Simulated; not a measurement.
# Si8Al8Sr12, PBE: a self-consistent calculation at fixed positions

Program: an electronic-structure code (development build), plane waves with its own PAW datasets. The cell is a slab in vacuum. It was generated, and needn't be a real material.

## Input

Lengths are in Å, energies in eV and positions fractional. Keys for the starting density, mixing and convergence are left out.

```yaml
crystal:
  lattice:
    - [4.050371, 0.0, 0.0]
    - [0.201433, -4.750332, 0.0]
    - [0.0, 0.0, 53.33388451]
  atoms:
    - { symbol: Si, position: [0.096918, 0.817711, 0.30965413] }
    - { symbol: Si, position: [0.76666, 0.355565, 0.48920941] }
    - { symbol: Si, position: [0.508151, 0.773751, 0.66266173] }
    - { symbol: Si, position: [0.265294, 0.250016, 0.84062665] }
    - { symbol: Si, position: [0.530324, 0.376611, 0.23304193] }
    - { symbol: Si, position: [0.291561, 0.890006, 0.40714563] }
    - { symbol: Si, position: [0.886458, 0.370002, 0.57838103] }
    - { symbol: Si, position: [0.697864, 0.745543, 0.75708721] }
    - { symbol: Al, position: [0.893317, 0.40785, 0.15937335] }
    - { symbol: Al, position: [0.64712, 0.860411, 0.33303539] }
    - { symbol: Al, position: [0.378012, 0.330968, 0.50365107] }
    - { symbol: Al, position: [0.054252, 0.822293, 0.6811358] }
    - { symbol: Al, position: [0.986588, 0.408815, 0.20404048] }
    - { symbol: Al, position: [0.731717, 0.830671, 0.38628174] }
    - { symbol: Al, position: [0.376432, 0.343785, 0.55807865] }
    - { symbol: Al, position: [0.153487, 0.779097, 0.73333789] }
    - { symbol: Sr, position: [0.377178, 0.911282, 0.18150149] }
    - { symbol: Sr, position: [0.127875, 0.340386, 0.35210519] }
    - { symbol: Sr, position: [0.851954, 0.861789, 0.53232726] }
    - { symbol: Sr, position: [0.526762, 0.213089, 0.7072835] }
    - { symbol: Sr, position: [0.063904, 0.861075, 0.24374992] }
    - { symbol: Sr, position: [0.714599, 0.363268, 0.42008253] }
    - { symbol: Sr, position: [0.495453, 0.784027, 0.60167155] }
    - { symbol: Sr, position: [0.12817, 0.286659, 0.77406849] }
    - { symbol: Sr, position: [0.53387, 0.342075, 0.29570721] }
    - { symbol: Sr, position: [0.305411, 0.847877, 0.46946768] }
    - { symbol: Sr, position: [0.010977, 0.326687, 0.6460605] }
    - { symbol: Sr, position: [0.731319, 0.810045, 0.81982695] }
kpoints:
  mp_grid: { grid: [5, 4, 1], shift: [0.0, 0.0, 0.0] }
magnetization:
  spin_polarized: false
scf:
  occupations: { method: fermi_dirac }
  lower_state_search: "off"
hamiltonian:
  pseudopotentials: { kind: paw }
  xc: pbe
efield:
  axis: 3
  dipole_correction: true
  amplitude: 0.087
basis:
  ecutwfc: 420
```

## Result

- Free energy: -51913.7198 eV per cell, -1854.0614 eV per atom (its zero depends on the PAW datasets)
- Energy extrapolated to zero smearing: -51913.4571 eV per cell
- Valence electrons: 176
- k-points at the start of the run: 11
- Spin: not polarised

Electrons near each atom are the smooth valence density's integral over a sphere (radii in Å: Si 1.40, Al 1.40, Sr 1.40). The spheres may overlap, only waves up to 11 Å⁻¹ are summed, and the values aren't ionic charges.

| Atom | Electrons |
|---|---|
| Si 1 | 3.46 |
| Si 2 | 3.75 |
| Si 3 | 3.58 |
| Si 4 | 2.82 |
| Si 5 | 3.28 |
| Si 6 | 3.50 |
| Si 7 | 3.48 |
| Si 8 | 3.40 |
| Al 9 | 1.88 |
| Al 10 | 2.32 |
| Al 11 | 2.80 |
| Al 12 | 2.51 |
| Al 13 | 2.28 |
| Al 14 | 2.38 |
| Al 15 | 2.30 |
| Al 16 | 2.28 |
| Sr 17 | 8.08 |
| Sr 18 | 8.10 |
| Sr 19 | 8.08 |
| Sr 20 | 8.13 |
| Sr 21 | 8.10 |
| Sr 22 | 8.13 |
| Sr 23 | 8.11 |
| Sr 24 | 8.09 |
| Sr 25 | 8.13 |
| Sr 26 | 8.11 |
| Sr 27 | 8.13 |
| Sr 28 | 8.04 |

Long-wave Fourier components of the smooth valence density, as its integral over the cell times exp(-iG·r), in electrons:

| h k l | d, Å | Re | Im |
|---|---|---|---|
| 0 0 1 | 53.334 | -63.7 | 0.46 |
| 0 0 2 | 26.667 | -38.6 | 0.56 |
| 0 0 3 | 17.778 | -7.87 | 0.69 |
| 0 0 4 | 13.334 | 10.5 | -0.03 |
| 0 0 5 | 10.667 | 14.0 | -3.06 |
| 0 0 6 | 8.889 | 11.8 | 2.64 |
| 0 0 7 | 7.619 | -5.58 | -1.41 |
| 0 0 8 | 6.667 | -10.5 | -0.31 |
| 0 0 9 | 5.926 | -4.41 | 3.73 |
| 0 0 10 | 5.333 | 1.33 | -3.50 |
| 0 0 11 | 4.848 | -0.61 | 2.21 |
| 0 1 0 | 4.750 | 4.19 | -1.43 |
| 0 1 1 | 4.732 | 4.10 | 1.50 |
| 0 1 -1 | 4.732 | 0.98 | 0.05 |

This state isn't known to be the ground state.
